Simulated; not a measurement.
# CoBr2, PBE0: a self-consistent calculation at fixed positions

Program: an electronic-structure code (development build), plane waves with its own PAW datasets. The cell is a known structure type with other elements put in, at an estimated volume. It was generated, and needn't be a real material.

## Input

Lengths are in Å, energies in eV and positions fractional. Keys for the starting density, mixing and convergence are left out.

```yaml
crystal:
  lattice:
    - [1.798982, 3.115928, 0.0]
    - [-1.798982, 3.115928, 0.0]
    - [0.0, 0.0, 6.042037]
  atoms:
    - { symbol: Co, position: [0.0, 0.0, 0.0] }
    - { symbol: Br, position: [0.33333, 0.33334, 0.25] }
    - { symbol: Br, position: [0.66667, 0.66666, 0.75] }
kpoints:
  mp_grid: { grid: [4, 4, 2], shift: [0, 0, 0] }
magnetization:
  spin_polarized: false
scf:
  occupations: { method: fermi_dirac, width: 0.0489 }
hamiltonian:
  pseudopotentials: { kind: paw }
  xc: pbe0
basis:
  ecutwfc: 420
```

## Result

The hybrid ran on the mesh above. Its free energy and density were then corrected to a 6×6×3 mesh, by adding the change that a PBE run showed between the two meshes.

- Free energy: -10694.2719 eV per cell, -3564.7573 eV per atom (its zero depends on the PAW datasets)
- Valence electrons: 31
- k-points at the start of the run: 8
- Spin: not polarised

Electrons near each atom are the smooth valence density's integral over a sphere (radii in Å: Co 1.39, Br 1.40). The spheres may overlap, only waves up to 11 Å⁻¹ are summed, and the values aren't ionic charges.

| Atom | Electrons |
|---|---|
| Co 1 | 16.28 |
| Br 2 | 6.11 |
| Br 3 | 6.11 |

Long-wave Fourier components of the smooth valence density, as its integral over the cell times exp(-iG·r), in electrons:

| h k l | d, Å | Re | Im |
|---|---|---|---|
| 0 0 1 | 6.042 | 15.5 | 0.00 |
| 0 1 0 | 3.116 | 9.74 | 0.00 |
| 1 0 0 | 3.116 | 9.74 | 0.00 |
| 1 1 0 | 3.116 | 9.74 | 0.00 |
| 0 0 2 | 3.021 | 6.86 | 0.00 |
| 0 1 1 | 2.769 | 7.85 | 0.00 |
| 0 1 -1 | 2.769 | 16.2 | 0.00 |
| 1 0 1 | 2.769 | 7.85 | 0.00 |
| 1 0 -1 | 2.769 | 16.2 | 0.00 |
| 1 1 1 | 2.769 | 16.2 | 0.00 |
| 1 1 -1 | 2.769 | 7.85 | 0.00 |
| 0 1 2 | 2.169 | 11.4 | 0.00 |
| 0 1 -2 | 2.169 | 11.4 | 0.00 |
| 1 0 2 | 2.169 | 11.4 | 0.00 |

A later search on this cell and these settings reached a state 118 meV per atom lower, so the state above isn't the ground state.
